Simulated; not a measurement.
# Li4H4Rh, PBE: a self-consistent calculation at fixed positions

Program: an electronic-structure code (development build), plane waves with its own PAW datasets. The cell is strained, with displaced atoms. It was generated, and needn't be a real material.

## Input

Lengths are in Å, energies in eV and positions fractional. Keys for the starting density, mixing and convergence are left out.

```yaml
crystal:
  lattice:
    - [-0.041807, -0.038569, 4.162692]
    - [3.184112, -3.263159, 2.078851]
    - [3.257753, 3.294993, -2.143274]
  atoms:
    - { symbol: Li, position: [0.221126, 0.175122, 0.601724] }
    - { symbol: Li, position: [0.40451, 0.375614, 0.178338] }
    - { symbol: Li, position: [0.791411, 0.834832, 0.399339] }
    - { symbol: Li, position: [0.581449, 0.616269, 0.80595] }
    - { symbol: H, position: [0.297023, 0.772378, 0.369996] }
    - { symbol: H, position: [0.033001, 0.666991, 0.780319] }
    - { symbol: H, position: [0.734698, 0.214771, 0.661826] }
    - { symbol: H, position: [0.963809, 0.363897, 0.213029] }
    - { symbol: Rh, position: [0.942465, 0.005638, 0.97656] }
kpoints:
  mp_grid: { grid: [5, 4, 4], shift: [0.0, 0.5, 0.0] }
magnetization:
  spin_polarized: false
scf:
  occupations: { method: fermi_dirac }
  lower_state_search: "off"
hamiltonian:
  pseudopotentials: { kind: paw }
  xc: pbe
basis:
  ecutwfc: 420
```

## Result

- Free energy: -7288.0941 eV per cell, -809.7882 eV per atom (its zero depends on the PAW datasets)
- Energy extrapolated to zero smearing: -7288.0670 eV per cell
- Valence electrons: 33
- k-points at the start of the run: 40
- Spin: not polarised

Electrons near each atom are the smooth valence density's integral over a sphere (radii in Å: Li 1.40, H 0.66, Rh 1.40). The spheres may overlap, only waves up to 11 Å⁻¹ are summed, and the values aren't ionic charges.

| Atom | Electrons |
|---|---|
| Li 1 | 2.80 |
| Li 2 | 2.76 |
| Li 3 | 2.79 |
| Li 4 | 2.79 |
| H 5 | 0.62 |
| H 6 | 0.66 |
| H 7 | 0.66 |
| H 8 | 0.63 |
| Rh 9 | 16.23 |

Long-wave Fourier components of the smooth valence density, as its integral over the cell times exp(-iG·r), in electrons:

| h k l | d, Å | Re | Im |
|---|---|---|---|
| 0 0 1 | 4.604 | 11.2 | 2.28 |
| 0 1 0 | 4.560 | 12.1 | -0.52 |
| 1 1 -1 | 3.537 | 10.3 | 1.89 |
| 1 0 -1 | 3.527 | 10.7 | 2.71 |
| 1 0 0 | 3.479 | 9.79 | 4.10 |
| 1 1 0 | 3.464 | 10.1 | 4.08 |
| 0 1 -1 | 3.259 | 8.79 | -2.41 |
| 0 1 1 | 3.220 | 7.91 | 1.05 |
| 1 1 -2 | 2.419 | 7.16 | 0.02 |
| 1 0 -2 | 2.408 | 12.8 | 0.17 |
| 1 2 -1 | 2.386 | 12.6 | 1.14 |
| 1 -1 -1 | 2.377 | 6.61 | 1.90 |
| 1 -1 0 | 2.370 | 12.1 | 3.34 |
| 1 0 1 | 2.362 | 5.59 | 3.92 |

This state isn't known to be the ground state.
